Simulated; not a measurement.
# Cu2C4Rb2, PBE: a self-consistent calculation at fixed positions

Program: an electronic-structure code (development build), plane waves with its own PAW datasets. The cell is strained, with displaced atoms. It was generated, and needn't be a real material.

## Input

Lengths are in Å, energies in eV and positions fractional. Keys for the starting density, mixing and convergence are left out.

```yaml
crystal:
  lattice:
    - [4.997521, -0.013706, -0.016595]
    - [-0.013706, 5.048034, 0.027978]
    - [-0.027909, 0.047054, 8.45534]
  atoms:
    - { symbol: Cu, position: [0.496642, 0.490322, 0.987985] }
    - { symbol: Cu, position: [0.503559, 0.506774, 0.504979] }
    - { symbol: C, position: [0.122393, 0.484825, 0.494262] }
    - { symbol: C, position: [0.503654, 0.122765, 0.000838] }
    - { symbol: C, position: [0.888712, 0.495667, 0.503295] }
    - { symbol: C, position: [0.505304, 0.881203, 0.999032] }
    - { symbol: Rb, position: [0.016882, 0.996401, 0.250148] }
    - { symbol: Rb, position: [0.999279, 0.980783, 0.753428] }
kpoints:
  mp_grid: { grid: [4, 4, 2], shift: [0.5, 0.0, 0.5] }
magnetization:
  spin_polarized: false
scf:
  occupations: { method: fermi_dirac }
  lower_state_search: "off"
hamiltonian:
  pseudopotentials: { kind: paw }
  xc: pbe
basis:
  ecutwfc: 420
```

## Result

- Free energy: -20786.0687 eV per cell, -2598.2586 eV per atom (its zero depends on the PAW datasets)
- Energy extrapolated to zero smearing: -20786.0687 eV per cell
- Valence electrons: 72
- k-points at the start of the run: 16
- Spin: not polarised

Electrons near each atom are the smooth valence density's integral over a sphere (radii in Å: Cu 1.40, C 1.06, Rb 1.40). The spheres may overlap, only waves up to 11 Å⁻¹ are summed, and the values aren't ionic charges.

| Atom | Electrons |
|---|---|
| Cu 1 | 18.76 |
| Cu 2 | 18.75 |
| C 3 | 4.48 |
| C 4 | 4.38 |
| C 5 | 4.46 |
| C 6 | 4.31 |
| Rb 7 | 7.45 |
| Rb 8 | 7.42 |

Long-wave Fourier components of the smooth valence density, as its integral over the cell times exp(-iG·r), in electrons:

| h k l | d, Å | Re | Im |
|---|---|---|---|
| 0 0 1 | 8.455 | 0.11 | 1.89 |
| 0 1 0 | 5.048 | -23.1 | 0.13 |
| 1 0 0 | 4.997 | -23.0 | -0.62 |
| 0 1 1 | 4.355 | 10.7 | -3.10 |
| 1 0 -1 | 4.314 | -10.2 | 1.39 |
| 0 1 -1 | 4.313 | 11.7 | 0.39 |
| 1 0 1 | 4.290 | -11.7 | -2.12 |
| 0 0 2 | 4.227 | 33.5 | 1.80 |
| 1 -1 0 | 3.561 | 33.2 | -1.11 |
| 1 1 0 | 3.542 | 32.7 | 0.54 |
| 1 -1 -1 | 3.297 | -0.03 | -2.85 |
| 1 1 1 | 3.270 | -0.66 | 4.07 |
| 1 -1 1 | 3.267 | 0.10 | 0.41 |
| 1 1 -1 | 3.263 | 1.16 | 0.86 |

This state isn't known to be the ground state.
